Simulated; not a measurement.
# Ag2Hg2As2S6, a composed functional: a self-consistent calculation at fixed positions

Program: an electronic-structure code (development build), plane waves with its own PAW datasets. The cell is a crystal's, with a point defect. It was generated, and needn't be a real material.

## Input

Lengths are in Å, energies in eV and positions fractional. Keys for the starting density, mixing and convergence are left out.

```yaml
crystal:
  lattice:
    - [-7.867038, -0.082714, -0.184248]
    - [-1.425514, -5.990099, 3.085272]
    - [-1.304792, 5.927712, 3.024884]
  atoms:
    - { symbol: Ag, position: [0.734335, 0.960738, 0.01613] }
    - { symbol: Ag, position: [0.26343, 0.009194, 0.973903] }
    - { symbol: Hg, position: [0.193916, 0.728219, 0.385076] }
    - { symbol: Hg, position: [0.725721, 0.331962, 0.67156] }
    - { symbol: As, position: [0.711975, 0.679123, 0.360347] }
    - { symbol: S, position: [0.220991, 0.361137, 0.658813] }
    - { symbol: As, position: [0.601984, 0.408841, 0.425491] }
    - { symbol: S, position: [0.04749, 0.43998, 0.414553] }
    - { symbol: S, position: [0.996992, 0.147576, 0.726083] }
    - { symbol: S, position: [0.513597, 0.702044, 0.174337] }
    - { symbol: S, position: [0.566093, 0.053807, 0.779717] }
    - { symbol: S, position: [0.067523, 0.733443, 0.009198] }
kpoints:
  mp_grid: { grid: [3, 3, 4], shift: [0.0, 0.5, 0.5] }
magnetization:
  spin_polarized: false
scf:
  occupations: { method: fermi_dirac, width: 0.0698 }
  lower_state_search: "off"
hamiltonian:
  pseudopotentials: { kind: paw }
  xc: { exchange: r2scan, correlation: pbe }
basis:
  ecutwfc: 500
```

## Result

- Free energy: -58019.6016 eV per cell, -4834.9668 eV per atom (its zero depends on the PAW datasets)
- Energy extrapolated to zero smearing: -58019.5814 eV per cell
- Valence electrons: 144
- k-points at the start of the run: 18
- Spin: not polarised

Electrons near each atom are the smooth valence density's integral over a sphere (radii in Å: Ag 1.40, Hg 1.40, As 1.40, S 1.32). The spheres may overlap, only waves up to 11 Å⁻¹ are summed, and the values aren't ionic charges.

| Atom | Electrons |
|---|---|
| Ag 1 | 17.93 |
| Ag 2 | 17.83 |
| Hg 3 | 18.52 |
| Hg 4 | 18.73 |
| As 5 | 14.04 |
| S 6 | 4.96 |
| As 7 | 14.21 |
| S 8 | 5.10 |
| S 9 | 5.25 |
| S 10 | 5.37 |
| S 11 | 5.25 |
| S 12 | 5.18 |

Long-wave Fourier components of the smooth valence density, as the integral over the cell of the density times exp(-iG·r), in electrons:

| h k l | d, Å | Re | Im |
|---|---|---|---|
| 1 0 0 | 7.257 | -8.20 | 16.5 |
| 0 1 -1 | 5.958 | 14.0 | -6.12 |
| 0 1 0 | 5.505 | 3.45 | 8.29 |
| 0 0 1 | 5.456 | -7.42 | -4.83 |
| 1 1 0 | 5.392 | 19.3 | -6.62 |
| 1 0 1 | 5.295 | -4.97 | -5.10 |
| 1 1 -1 | 4.638 | -26.8 | 0.81 |
| 1 -1 1 | 4.572 | 8.71 | 1.68 |
| 1 0 -1 | 3.793 | 7.28 | -10.9 |
| 1 -1 0 | 3.791 | -11.5 | -17.2 |
| 2 1 0 | 3.682 | -9.72 | 6.08 |
| 2 0 1 | 3.634 | -16.8 | 19.3 |
| 2 0 0 | 3.629 | -47.9 | -38.3 |
| 0 2 -1 | 3.357 | 45.3 | -15.1 |

This state isn't known to be the ground state.
